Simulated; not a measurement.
# NiP2, RPBE with spin-orbit coupling: a self-consistent calculation at fixed positions

Program: an electronic-structure code (development build), plane waves with its own PAW datasets. The cell is a known structure type with other elements put in, at an estimated volume. It was generated, and needn't be a real material.

## Input

Lengths are in Å, energies in eV and positions fractional. Keys for the starting density, mixing and convergence are left out.

```yaml
crystal:
  lattice:
    - [3.18362576, 0.0, 0.0]
    - [-1.59181238, 2.75710244, 0.0]
    - [0.0, -1.83806528, 5.19222147]
  atoms:
    - { symbol: Ni, position: [0.0, 0.0, 0.0], spin: 2, spin_axis: [0.0, -0.33371, 0.94268] }
    - { symbol: P, position: [0.25, 0.5, 0.75] }
    - { symbol: P, position: [0.75, 0.5, 0.25] }
kpoints:
  mp_grid: { grid: [7, 7, 4], shift: [0.0, 0.0, 0.0] }
magnetization:
  noncollinear: true
  spin_orbit: true
scf:
  occupations: { method: fermi_dirac, width: 0.1072 }
hamiltonian:
  pseudopotentials: { kind: paw_fr }
  xc: rpbe
basis:
  ecutwfc: 420
```

## Result

- Free energy: -7362.3116 eV per cell, -2454.1039 eV per atom (its zero depends on the PAW datasets)
- Energy extrapolated to zero smearing: -7362.2780 eV per cell
- Valence electrons: 28
- k-points at the start of the run: 60
- Spin: spinor wavefunctions, with every site's spin moment under 0.01 μB

Electrons near each atom are the smooth valence density's integral over a sphere (radii in Å: Ni 1.38, P 1.39). The spheres may overlap, only waves up to 11 Å⁻¹ are summed, and the values aren't ionic charges.

| Atom | Electrons |
|---|---|
| Ni 1 | 18.47 |
| P 2 | 4.47 |
| P 3 | 4.47 |

Long-wave Fourier components of the smooth valence density, as the integral over the cell of the density times exp(-iG·r), in electrons:

| h k l | d, Å | Re | Im |
|---|---|---|---|
| 0 0 1 | 5.192 | 16.2 | 0.00 |
| 0 1 -1 | 2.715 | 12.9 | 0.00 |
| 1 0 0 | 2.715 | 12.9 | 0.00 |
| 1 -1 0 | 2.715 | 12.9 | 0.00 |
| 0 1 0 | 2.599 | 10.2 | 0.00 |
| 1 -1 1 | 2.599 | 10.2 | 0.00 |
| 1 0 -1 | 2.599 | 10.2 | 0.00 |
| 0 0 2 | 2.596 | 10.3 | 0.00 |
| 1 0 1 | 2.250 | 12.7 | 0.00 |
| 1 -1 -1 | 2.250 | 12.7 | 0.00 |
| 0 1 -2 | 2.250 | 12.7 | 0.00 |
| 0 1 1 | 2.065 | 10.7 | 0.00 |
| 1 -1 2 | 2.065 | 10.7 | 0.00 |
| 1 0 -2 | 2.065 | 10.7 | 0.00 |

This state isn't known to be the ground state.
